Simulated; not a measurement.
# K2ScTe6Rb, PBE: a self-consistent calculation at fixed positions

Program: an electronic-structure code (development build), plane waves with its own PAW datasets. The cell is a known structure type with other elements put in, at an estimated volume. It was generated, and needn't be a real material.

## Input

Lengths are in Å, energies in eV and positions fractional. Keys for the starting density, mixing and convergence are left out.

```yaml
crystal:
  lattice:
    - [0.0, 5.269623, 5.269623]
    - [5.269623, 0.0, 5.269623]
    - [5.269623, 5.269623, 0.0]
  atoms:
    - { symbol: K, position: [0.25, 0.25, 0.25] }
    - { symbol: K, position: [0.75, 0.75, 0.75] }
    - { symbol: Sc, position: [0.0, 0.0, 0.0] }
    - { symbol: Te, position: [0.7658, 0.2342, 0.2342] }
    - { symbol: Te, position: [0.2342, 0.7658, 0.2342] }
    - { symbol: Te, position: [0.2342, 0.7658, 0.7658] }
    - { symbol: Te, position: [0.7658, 0.2342, 0.7658] }
    - { symbol: Te, position: [0.2342, 0.2342, 0.7658] }
    - { symbol: Te, position: [0.7658, 0.7658, 0.2342] }
    - { symbol: Rb, position: [0.5, 0.5, 0.5] }
kpoints:
  mp_grid: { grid: [3, 3, 3], shift: [0.0, 0.0, 0.0] }
magnetization:
  spin_polarized: false
scf:
  occupations: { method: fermi_dirac }
  lower_state_search: "off"
hamiltonian:
  pseudopotentials: { kind: paw }
  xc: pbe
basis:
  ecutwfc: 420
```

## Result

- Free energy: -50356.3342 eV per cell, -5035.6334 eV per atom (its zero depends on the PAW datasets)
- Energy extrapolated to zero smearing: -50356.2447 eV per cell
- Valence electrons: 134
- k-points at the start of the run: 4
- Spin: not polarised

Electrons near each atom are the smooth valence density's integral over a sphere (radii in Å: K 1.40, Sc 1.40, Te 1.40, Rb 1.40). The spheres may overlap, only waves up to 11 Å⁻¹ are summed, and the values aren't ionic charges.

| Atom | Electrons |
|---|---|
| K 1 | 7.83 |
| K 2 | 7.83 |
| Sc 3 | 10.78 |
| Te 4 | 14.20 |
| Te 5 | 14.20 |
| Te 6 | 14.20 |
| Te 7 | 14.20 |
| Te 8 | 14.20 |
| Te 9 | 14.20 |
| Rb 10 | 7.95 |

Long-wave Fourier components of the smooth valence density, as its integral over the cell times exp(-iG·r), in electrons:

| h k l | d, Å | Re | Im |
|---|---|---|---|
| 0 0 1 | 6.085 | 10.4 | 0.00 |
| 0 1 0 | 6.085 | 10.4 | 0.00 |
| 1 0 0 | 6.085 | 10.4 | 0.00 |
| 1 1 1 | 6.085 | 10.4 | 0.00 |
| 0 1 1 | 5.270 | 28.4 | 0.00 |
| 1 0 1 | 5.270 | 28.4 | 0.00 |
| 1 1 0 | 5.270 | 28.4 | 0.00 |
| 1 2 1 | 3.726 | 3.43 | 0.00 |
| 2 1 1 | 3.726 | 3.43 | 0.00 |
| 0 1 -1 | 3.726 | 3.43 | 0.00 |
| 1 0 -1 | 3.726 | 3.43 | 0.00 |
| 1 1 2 | 3.726 | 3.43 | 0.00 |
| 1 -1 0 | 3.726 | 3.43 | 0.00 |
| 0 1 2 | 3.178 | 0.46 | 0.00 |

This state isn't known to be the ground state.
